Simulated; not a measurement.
# Ba2S6Ta2, r2SCAN: a self-consistent calculation at fixed positions

Program: an electronic-structure code (development build), plane waves with its own PAW datasets. The cell is a slab in vacuum. It was generated, and needn't be a real material.

## Input

Lengths are in Å, energies in eV and positions fractional. Keys for the starting density, mixing and convergence are left out.

```yaml
crystal:
  lattice:
    - [6.902635, 0.0, 0.0]
    - [-3.329526, 5.96306, 0.0]
    - [0.0, 0.0, 18.035165]
  atoms:
    - { symbol: Ba, position: [0.343624, 0.66644, 0.123087] }
    - { symbol: Ba, position: [0.673365, 0.32343, 0.284059] }
    - { symbol: S, position: [0.176217, 0.31667, 0.280851] }
    - { symbol: S, position: [0.821163, 0.15816, 0.118029] }
    - { symbol: S, position: [0.679804, 0.839665, 0.280476] }
    - { symbol: S, position: [0.837751, 0.668713, 0.123222] }
    - { symbol: S, position: [0.167144, 0.827268, 0.280214] }
    - { symbol: S, position: [0.323103, 0.157895, 0.119299] }
    - { symbol: Ta, position: [0.004847, 0.995261, 0.190762] }
    - { symbol: Ta, position: [0.998135, 9.8e-05, 0.044133] }
kpoints:
  mp_grid: { grid: [3, 3, 1], shift: [0.0, 0.0, 0.0] }
magnetization:
  spin_polarized: false
scf:
  occupations: { method: fermi_dirac, width: 0.0153 }
  lower_state_search: "off"
hamiltonian:
  pseudopotentials: { kind: paw }
  xc: r2scan
basis:
  ecutwfc: 500
```

## Result

- Free energy: -37261.2022 eV per cell, -3726.1202 eV per atom (its zero depends on the PAW datasets)
- Energy extrapolated to zero smearing: -37261.1988 eV per cell
- Valence electrons: 82
- k-points at the start of the run: 5
- Spin: not polarised

Electrons near each atom are the smooth valence density's integral over a sphere (radii in Å: Ba 1.40, S 1.32, Ta 1.40). The spheres may overlap, only waves up to 11 Å⁻¹ are summed, and the values aren't ionic charges.

| Atom | Electrons |
|---|---|
| Ba 1 | 7.29 |
| Ba 2 | 7.26 |
| S 3 | 5.22 |
| S 4 | 5.45 |
| S 5 | 5.22 |
| S 6 | 5.51 |
| S 7 | 5.20 |
| S 8 | 5.53 |
| Ta 9 | 11.46 |
| Ta 10 | 11.28 |

Long-wave Fourier components of the smooth valence density, as its integral over the cell times exp(-iG·r), in electrons:

| h k l | d, Å | Re | Im |
|---|---|---|---|
| 0 0 1 | 18.035 | 31.0 | -61.0 |
| 0 0 2 | 9.018 | -21.0 | -29.5 |
| 1 0 0 | 6.027 | 19.2 | 0.03 |
| 0 0 3 | 6.012 | -4.42 | -1.47 |
| 0 1 0 | 5.963 | 20.5 | 0.36 |
| 1 -1 0 | 5.921 | 19.4 | -0.26 |
| 1 0 1 | 5.716 | 13.3 | -12.4 |
| 1 0 -1 | 5.716 | 12.6 | 9.58 |
| 0 1 1 | 5.662 | 13.5 | -10.1 |
| 0 1 -1 | 5.662 | 13.5 | 13.7 |
| 1 -1 1 | 5.626 | 12.6 | -9.63 |
| 1 -1 -1 | 5.626 | 14.1 | 12.7 |
| 1 0 2 | 5.011 | -0.67 | -11.9 |
| 1 0 -2 | 5.011 | 3.85 | 9.97 |

This state isn't known to be the ground state.
